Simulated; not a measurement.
# H5Zr2SiGaCa, a composed functional: a self-consistent calculation at fixed positions

Program: an electronic-structure code (development build), plane waves with its own PAW datasets. The cell is a stack of two films. It was generated, and needn't be a real material.

## Input

Lengths are in Å, energies in eV and positions fractional. Keys for the starting density, mixing and convergence are left out.

```yaml
crystal:
  lattice:
    - [3.681727, 0.08127, -0.048944]
    - [-1.681327, 3.131592, -0.0538]
    - [-0.141945, -0.254412, 11.331413]
  atoms:
    - { symbol: H, position: [0.54902, 0.467841, 0.055931] }
    - { symbol: H, position: [0.16529, 0.863191, 0.261412] }
    - { symbol: H, position: [0.854655, 0.163897, 0.1632] }
    - { symbol: H, position: [0.481115, 0.565693, 0.368045] }
    - { symbol: Zr, position: [0.192629, 0.814693, 0.109555] }
    - { symbol: Zr, position: [0.803082, 0.200224, 0.316283] }
    - { symbol: H, position: [0.616569, 0.380051, 0.52727] }
    - { symbol: Si, position: [0.275745, 0.701407, 0.793597] }
    - { symbol: Ga, position: [0.606037, 0.367404, 0.865714] }
    - { symbol: Ca, position: [0.936534, 0.034806, 0.561706] }
kpoints:
  mp_grid: { grid: [6, 6, 2], shift: [0.5, 0.0, 0.5] }
magnetization:
  spin_polarized: false
scf:
  occupations: { method: fermi_dirac }
  lower_state_search: "off"
hamiltonian:
  pseudopotentials: { kind: paw }
  xc: { exchange: r2scan, correlation: pbesol }
basis:
  ecutwfc: 500
```

## Result

- Free energy: -14748.1010 eV per cell, -1474.8101 eV per atom (its zero depends on the PAW datasets)
- Energy extrapolated to zero smearing: -14748.0433 eV per cell
- Valence electrons: 56
- k-points at the start of the run: 36
- Spin: not polarised

Electrons near each atom are the smooth valence density's integral over a sphere (radii in Å: H 0.66, Zr 1.40, Si 1.40, Ga 1.40, Ca 1.40). The spheres may overlap, only waves up to 11 Å⁻¹ are summed, and the values aren't ionic charges.

| Atom | Electrons |
|---|---|
| H 1 | 0.67 |
| H 2 | 0.78 |
| H 3 | 0.77 |
| H 4 | 0.67 |
| Zr 5 | 10.05 |
| Zr 6 | 10.13 |
| H 7 | 0.70 |
| Si 8 | 3.61 |
| Ga 9 | 12.45 |
| Ca 10 | 8.50 |

Long-wave Fourier components of the smooth valence density, as its integral over the cell times exp(-iG·r), in electrons:

| h k l | d, Å | Re | Im |
|---|---|---|---|
| 0 0 1 | 11.319 | 4.50 | -3.67 |
| 0 0 2 | 5.660 | -2.57 | 4.34 |
| 0 0 3 | 3.773 | -9.32 | 6.57 |
| 1 0 0 | 3.280 | 0.93 | 7.57 |
| 1 0 -1 | 3.188 | -6.03 | 1.56 |
| 0 1 0 | 3.166 | 2.25 | -7.65 |
| 1 0 1 | 3.114 | -10.8 | -12.2 |
| 0 1 -1 | 3.086 | -10.8 | 9.68 |
| 1 -1 0 | 3.083 | -4.19 | -6.75 |
| 0 1 1 | 3.013 | -4.58 | -2.93 |
| 1 -1 1 | 2.977 | 0.46 | -4.70 |
| 1 -1 -1 | 2.972 | -11.3 | -20.7 |
| 1 0 -2 | 2.894 | 13.8 | 9.65 |
| 0 0 4 | 2.830 | -13.4 | -16.5 |

This state isn't known to be the ground state.
